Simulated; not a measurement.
# Hg2, r2SCAN: a self-consistent calculation at fixed positions

Program: an electronic-structure code (development build), plane waves with its own PAW datasets. The system is an isolated atom, molecule or cluster in a periodic box.

## Input

Lengths are in Å, energies in eV and positions fractional. Keys for the starting density, mixing and convergence are left out.

```yaml
crystal:
  lattice:
    - [12.576024, 0.0, 0.0]
    - [0.0, 11.921915, 0.0]
    - [0.0, 0.0, 9.227596]
  atoms:
    - { symbol: Hg, position: [0.328137, 0.611928, 0.725806] }
    - { symbol: Hg, position: [0.097204, 0.664118, 0.751552] }
kpoints:
  mp_grid: { grid: [1, 1, 1], shift: [0.0, 0.0, 0.0] }
magnetization:
  spin_polarized: false
scf:
  occupations: { method: fermi_dirac }
  lower_state_search: "off"
hamiltonian:
  pseudopotentials: { kind: paw }
  xc: r2scan
basis:
  ecutwfc: 500
```

## Result

- Free energy: -27654.7456 eV per cell, -13827.3728 eV per atom (its zero depends on the PAW datasets)
- Energy extrapolated to zero smearing: -27654.7456 eV per cell
- Valence electrons: 40
- k-points at the start of the run: 1
- Spin: not polarised

Electrons near each atom are the smooth valence density's integral over a sphere (radii in Å: Hg 1.40). The spheres may overlap, only waves up to 11 Å⁻¹ are summed, and the values aren't ionic charges.

| Atom | Electrons |
|---|---|
| Hg 1 | 18.52 |
| Hg 2 | 18.52 |

Long-wave Fourier components of the smooth valence density, as its integral over the cell times exp(-iG·r), in electrons:

| h k l | d, Å | Re | Im |
|---|---|---|---|
| 1 0 0 | 12.576 | 6.74 | -28.2 |
| 0 1 0 | 11.922 | -24.7 | 29.1 |
| 0 0 1 | 9.228 | -2.68 | 37.6 |
| 1 1 0 | 8.652 | 18.8 | 25.6 |
| 1 -1 0 | 8.652 | -21.1 | 10.7 |
| 1 0 1 | 7.440 | 28.0 | 8.84 |
| 1 0 -1 | 7.440 | -25.1 | -4.13 |
| 0 1 1 | 7.297 | -25.4 | -24.9 |
| 0 1 -1 | 7.297 | 29.5 | 21.6 |
| 1 1 1 | 6.312 | -26.7 | 16.8 |
| 1 1 -1 | 6.312 | 21.7 | -18.5 |
| 1 -1 1 | 6.312 | -9.53 | -22.7 |
| 1 -1 -1 | 6.312 | 10.3 | 17.2 |
| 2 0 0 | 6.288 | -3.74 | -1.89 |

This state isn't known to be the ground state.
